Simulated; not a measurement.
# La10Be4Sn2, r2SCAN: a self-consistent calculation at fixed positions

Program: an electronic-structure code (development build), plane waves with its own PAW datasets. The cell is a slab in vacuum. It was generated, and needn't be a real material.

## Input

Lengths are in Å, energies in eV and positions fractional. Keys for the starting density, mixing and convergence are left out.

```yaml
crystal:
  lattice:
    - [8.865264, 0.0, 0.0]
    - [1.75737, -8.787223, 0.0]
    - [0.0, 0.0, 14.444101]
  atoms:
    - { symbol: La, position: [0.702467, 0.986563, 0.247583] }
    - { symbol: La, position: [0.377925, 0.337249, 0.108871] }
    - { symbol: La, position: [0.214656, 0.493381, 0.374442] }
    - { symbol: La, position: [0.063321, 0.662785, 0.111365] }
    - { symbol: La, position: [0.353978, 0.971291, 0.107235] }
    - { symbol: La, position: [0.520661, 0.79046, 0.389281] }
    - { symbol: La, position: [0.661176, 0.631085, 0.108248] }
    - { symbol: La, position: [0.99197, 0.28846, 0.250194] }
    - { symbol: La, position: [0.606129, 0.385555, 0.311736] }
    - { symbol: La, position: [0.110216, 0.903142, 0.304258] }
    - { symbol: Be, position: [0.37243, 0.62271, 0.213802] }
    - { symbol: Be, position: [0.995681, 0.02798, 0.118323] }
    - { symbol: Be, position: [0.367108, 0.64399, 0.007379] }
    - { symbol: Be, position: [0.719581, 0.253989, 0.110666] }
    - { symbol: Sn, position: [0.372341, 0.154541, 0.314926] }
    - { symbol: Sn, position: [0.84283, 0.654044, 0.304401] }
kpoints:
  mp_grid: { grid: [2, 2, 1], shift: [0.0, 0.5, 0.0] }
magnetization:
  spin_polarized: false
scf:
  occupations: { method: fermi_dirac }
  lower_state_search: "off"
hamiltonian:
  pseudopotentials: { kind: paw }
  xc: r2scan
basis:
  ecutwfc: 500
```

## Result

- Free energy: -75090.1488 eV per cell, -4693.1343 eV per atom (its zero depends on the PAW datasets)
- Energy extrapolated to zero smearing: -75089.7876 eV per cell
- Valence electrons: 146
- k-points at the start of the run: 2
- Spin: not polarised

Electrons near each atom are the smooth valence density's integral over a sphere (radii in Å: La 1.40, Be 1.31, Sn 1.40). The spheres may overlap, only waves up to 11 Å⁻¹ are summed, and the values aren't ionic charges.

| Atom | Electrons |
|---|---|
| La 1 | 8.27 |
| La 2 | 8.24 |
| La 3 | 8.20 |
| La 4 | 8.19 |
| La 5 | 8.20 |
| La 6 | 8.20 |
| La 7 | 8.21 |
| La 8 | 8.22 |
| La 9 | 8.24 |
| La 10 | 8.21 |
| Be 11 | 1.60 |
| Be 12 | 1.41 |
| Be 13 | 1.37 |
| Be 14 | 1.36 |
| Sn 15 | 12.40 |
| Sn 16 | 12.41 |

Long-wave Fourier components of the smooth valence density, as its integral over the cell times exp(-iG·r), in electrons:

| h k l | d, Å | Re | Im |
|---|---|---|---|
| 0 0 1 | 14.444 | 5.06 | -111 |
| 0 1 0 | 8.787 | -6.99 | 8.67 |
| 1 0 0 | 8.693 | -12.6 | -7.73 |
| 0 1 1 | 7.507 | 1.40 | 3.33 |
| 0 1 -1 | 7.507 | -2.99 | -0.92 |
| 1 0 1 | 7.448 | -1.35 | 2.96 |
| 1 0 -1 | 7.448 | 0.99 | -7.17 |
| 0 0 2 | 7.222 | -41.3 | 7.31 |
| 1 1 0 | 6.893 | -20.4 | 2.45 |
| 1 1 1 | 6.221 | 6.81 | 17.5 |
| 1 1 -1 | 6.221 | 1.70 | -17.2 |
| 1 -1 0 | 5.651 | 7.00 | -17.3 |
| 0 1 2 | 5.579 | -5.79 | 7.83 |
| 0 1 -2 | 5.579 | -6.71 | 9.34 |

This state isn't known to be the ground state.
